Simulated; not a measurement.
# LiGe2Cu4, a composed functional: a self-consistent calculation at fixed positions

Program: an electronic-structure code (development build), plane waves with its own PAW datasets. The cell is a crystal's, with a point defect. It was generated, and needn't be a real material.

## Input

Lengths are in Å, energies in eV and positions fractional. Keys for the starting density, mixing and convergence are left out.

```yaml
crystal:
  lattice:
    - [-2.877922, -0.041138, 2.974694]
    - [2.892209, 0.002754, 2.988981]
    - [0.043892, 5.88088, -0.038383]
  atoms:
    - { symbol: Li, position: [0.473775, 0.519586, 0.996616] }
    - { symbol: Ge, position: [0.015911, 0.023575, 0.01783] }
    - { symbol: Ge, position: [0.510472, 0.509984, 0.501785] }
    - { symbol: Cu, position: [0.980506, 0.530213, 0.266341] }
    - { symbol: Cu, position: [0.494004, 0.02002, 0.749776] }
    - { symbol: Cu, position: [0.973661, 0.497222, 0.751332] }
    - { symbol: Cu, position: [0.522744, 0.011786, 0.261284] }
kpoints:
  mp_grid: { grid: [4, 4, 3], shift: [0.5, 0.0, 0.5] }
magnetization:
  spin_polarized: false
scf:
  occupations: { method: fermi_dirac }
  lower_state_search: "off"
hamiltonian:
  pseudopotentials: { kind: paw }
  xc:
    exchange: { pbe: { weight: 1.0, kappa: 1.048, mu: 0.1266 } }
    correlation: lyp
basis:
  ecutwfc: 420
```

## Result

- Free energy: -35047.3597 eV per cell, -5006.7657 eV per atom (its zero depends on the PAW datasets)
- Energy extrapolated to zero smearing: -35047.3180 eV per cell
- Valence electrons: 107
- k-points at the start of the run: 24
- Spin: not polarised

Electrons near each atom are the smooth valence density's integral over a sphere (radii in Å: Li 1.40, Ge 1.40, Cu 1.40). The spheres may overlap, only waves up to 11 Å⁻¹ are summed, and the values aren't ionic charges.

| Atom | Electrons |
|---|---|
| Li 1 | 3.20 |
| Ge 2 | 13.18 |
| Ge 3 | 13.23 |
| Cu 4 | 18.63 |
| Cu 5 | 18.58 |
| Cu 6 | 18.58 |
| Cu 7 | 18.66 |

Long-wave Fourier components of the smooth valence density, as its integral over the cell times exp(-iG·r), in electrons:

| h k l | d, Å | Re | Im |
|---|---|---|---|
| 0 0 1 | 5.880 | -0.48 | -1.06 |
| 0 1 0 | 4.157 | -2.15 | -1.15 |
| 1 0 0 | 4.136 | -2.37 | 5.66 |
| 1 0 -1 | 3.415 | 16.2 | -0.86 |
| 0 1 1 | 3.397 | 22.5 | -3.82 |
| 0 1 -1 | 3.391 | 15.0 | -0.43 |
| 1 0 1 | 3.352 | 20.0 | -3.84 |
| 1 1 0 | 2.982 | -36.6 | -0.82 |
| 0 0 2 | 2.940 | -36.5 | 2.92 |
| 1 -1 0 | 2.885 | -35.4 | -6.92 |
| 1 1 -1 | 2.673 | -1.23 | -0.28 |
| 1 1 1 | 2.645 | 8.60 | -2.29 |
| 1 -1 -1 | 2.606 | 2.69 | 2.61 |
| 1 -1 1 | 2.575 | 4.72 | -0.02 |

This state isn't known to be the ground state.
